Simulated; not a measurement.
# Ag2S4Fe2, a composed functional: a self-consistent calculation at fixed positions

Program: an electronic-structure code (development build), plane waves with its own PAW datasets. The cell is disordered. It was generated, and needn't be a real material.

## Input

Lengths are in Å, energies in eV and positions fractional. Keys for the starting density, mixing and convergence are left out.

```yaml
crystal:
  lattice:
    - [6.438989, -1.051747, 0.291445]
    - [1.266158, 5.044102, -0.297525]
    - [0.541857, -0.932815, 5.662841]
  atoms:
    - { symbol: Ag, position: [0.232772, 0.258818, 0.142273] }
    - { symbol: Ag, position: [0.794724, 0.429469, 0.997989] }
    - { symbol: S, position: [0.281903, 0.686512, 0.888176] }
    - { symbol: S, position: [0.568501, 0.339804, 0.583609] }
    - { symbol: S, position: [0.865448, 0.946579, 0.258295] }
    - { symbol: S, position: [0.476235, 0.840673, 0.282067] }
    - { symbol: Fe, position: [0.107477, 0.017555, 0.622283] }
    - { symbol: Fe, position: [0.669416, 0.859742, 0.721348] }
kpoints:
  mp_grid: { grid: [3, 4, 3], shift: [0.5, 0.0, 0.5] }
magnetization:
  spin_polarized: false
scf:
  occupations: { method: gaussian, width: 0.0309 }
  lower_state_search: "off"
hamiltonian:
  pseudopotentials: { kind: paw }
  xc: { exchange: b88, correlation: vwn5 }
basis:
  ecutwfc: 420
```

## Result

- Free energy: -28038.6994 eV per cell, -3504.8374 eV per atom (its zero depends on the PAW datasets)
- Energy extrapolated to zero smearing: -28038.6960 eV per cell
- Valence electrons: 94
- k-points at the start of the run: 19
- Spin: not polarised

Electrons near each atom are the smooth valence density's integral over a sphere (radii in Å: Ag 1.40, S 1.32, Fe 1.40). The spheres may overlap, only waves up to 11 Å⁻¹ are summed, and the values aren't ionic charges.

| Atom | Electrons |
|---|---|
| Ag 1 | 17.80 |
| Ag 2 | 17.83 |
| S 3 | 5.02 |
| S 4 | 4.98 |
| S 5 | 5.02 |
| S 6 | 5.04 |
| Fe 7 | 14.90 |
| Fe 8 | 14.90 |

Long-wave Fourier components of the smooth valence density, as its integral over the cell times exp(-iG·r), in electrons:

| h k l | d, Å | Re | Im |
|---|---|---|---|
| 1 0 0 | 6.401 | 3.81 | 3.27 |
| 0 0 1 | 5.565 | 12.6 | 7.25 |
| 0 1 0 | 5.080 | 9.69 | -8.30 |
| 1 0 1 | 4.638 | -11.5 | 3.06 |
| 1 1 0 | 4.224 | -9.27 | -19.8 |
| 0 1 -1 | 4.210 | -8.25 | -22.1 |
| 1 0 -1 | 3.866 | 15.2 | 5.94 |
| 1 -1 0 | 3.772 | 18.3 | -0.69 |
| 1 -1 1 | 3.587 | -11.5 | -4.22 |
| 1 1 -1 | 3.452 | -12.5 | -17.3 |
| 0 1 1 | 3.417 | -38.8 | -1.20 |
| 1 1 1 | 3.284 | -7.83 | -0.57 |
| 2 0 0 | 3.200 | -26.0 | -14.6 |
| 2 0 1 | 3.022 | -4.20 | 19.4 |

This state isn't known to be the ground state.
